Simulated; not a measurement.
# Y2Ag2Sn2, a composed functional: a self-consistent calculation at fixed positions

Program: an electronic-structure code (development build), plane waves with its own PAW datasets. The cell is a known structure type with other elements put in, at an estimated volume. It was generated, and needn't be a real material.

## Input

Lengths are in Å, energies in eV and positions fractional. Keys for the starting density, mixing and convergence are left out.

```yaml
crystal:
  lattice:
    - [2.34414, 4.06017, 0.0]
    - [-2.34414, 4.06017, 0.0]
    - [0.0, 0.0, 7.342498]
  atoms:
    - { symbol: "Y", position: [0.0, 0.0, 0.0] }
    - { symbol: "Y", position: [0.0, 0.0, 0.5] }
    - { symbol: Ag, position: [0.3333, 0.3334, 0.6907] }
    - { symbol: Ag, position: [0.6666, 0.6667, 0.1907] }
    - { symbol: Sn, position: [0.3333, 0.3334, 0.2802] }
    - { symbol: Sn, position: [0.6666, 0.6667, 0.7802] }
kpoints:
  mp_grid: { grid: [5, 5, 3], shift: [0.0, 0.0, 0.5] }
magnetization:
  spin_polarized: false
scf:
  occupations: { method: gaussian, width: 0.0527 }
  lower_state_search: "off"
hamiltonian:
  pseudopotentials: { kind: paw }
  xc: { exchange: rpw86, correlation: pbe }
basis:
  ecutwfc: 420
```

## Result

- Free energy: -35197.5356 eV per cell, -5866.2559 eV per atom (its zero depends on the PAW datasets)
- Energy extrapolated to zero smearing: -35197.5334 eV per cell
- Valence electrons: 88
- k-points at the start of the run: 24
- Spin: not polarised

Electrons near each atom are the smooth valence density's integral over a sphere (radii in Å: Y 1.40, Ag 1.40, Sn 1.40). The spheres may overlap, only waves up to 11 Å⁻¹ are summed, and the values aren't ionic charges.

| Atom | Electrons |
|---|---|
| Y 1 | 8.86 |
| Y 2 | 8.86 |
| Ag 3 | 18.22 |
| Ag 4 | 18.22 |
| Sn 5 | 12.43 |
| Sn 6 | 12.43 |

Long-wave Fourier components of the smooth valence density, as its integral over the cell times exp(-iG·r), in electrons:

| h k l | d, Å | Re | Im |
|---|---|---|---|
| 1 1 0 | 4.060 | -11.2 | 0.00 |
| 0 1 0 | 4.060 | -11.3 | 0.01 |
| 1 0 0 | 4.060 | -11.3 | -0.01 |
| 0 0 2 | 3.671 | -26.0 | -12.3 |
| 1 1 1 | 3.553 | -6.80 | -12.0 |
| 1 1 -1 | 3.553 | 6.80 | -12.0 |
| 0 1 1 | 3.553 | 6.80 | 12.0 |
| 0 1 -1 | 3.553 | -6.80 | 12.0 |
| 1 0 1 | 3.553 | 6.80 | 12.0 |
| 1 0 -1 | 3.553 | -6.80 | 12.0 |
| 1 1 2 | 2.723 | 24.7 | 5.13 |
| 1 1 -2 | 2.723 | 24.7 | -5.13 |
| 0 1 2 | 2.723 | 24.7 | 5.12 |
| 0 1 -2 | 2.723 | 24.7 | -5.13 |

This state isn't known to be the ground state.
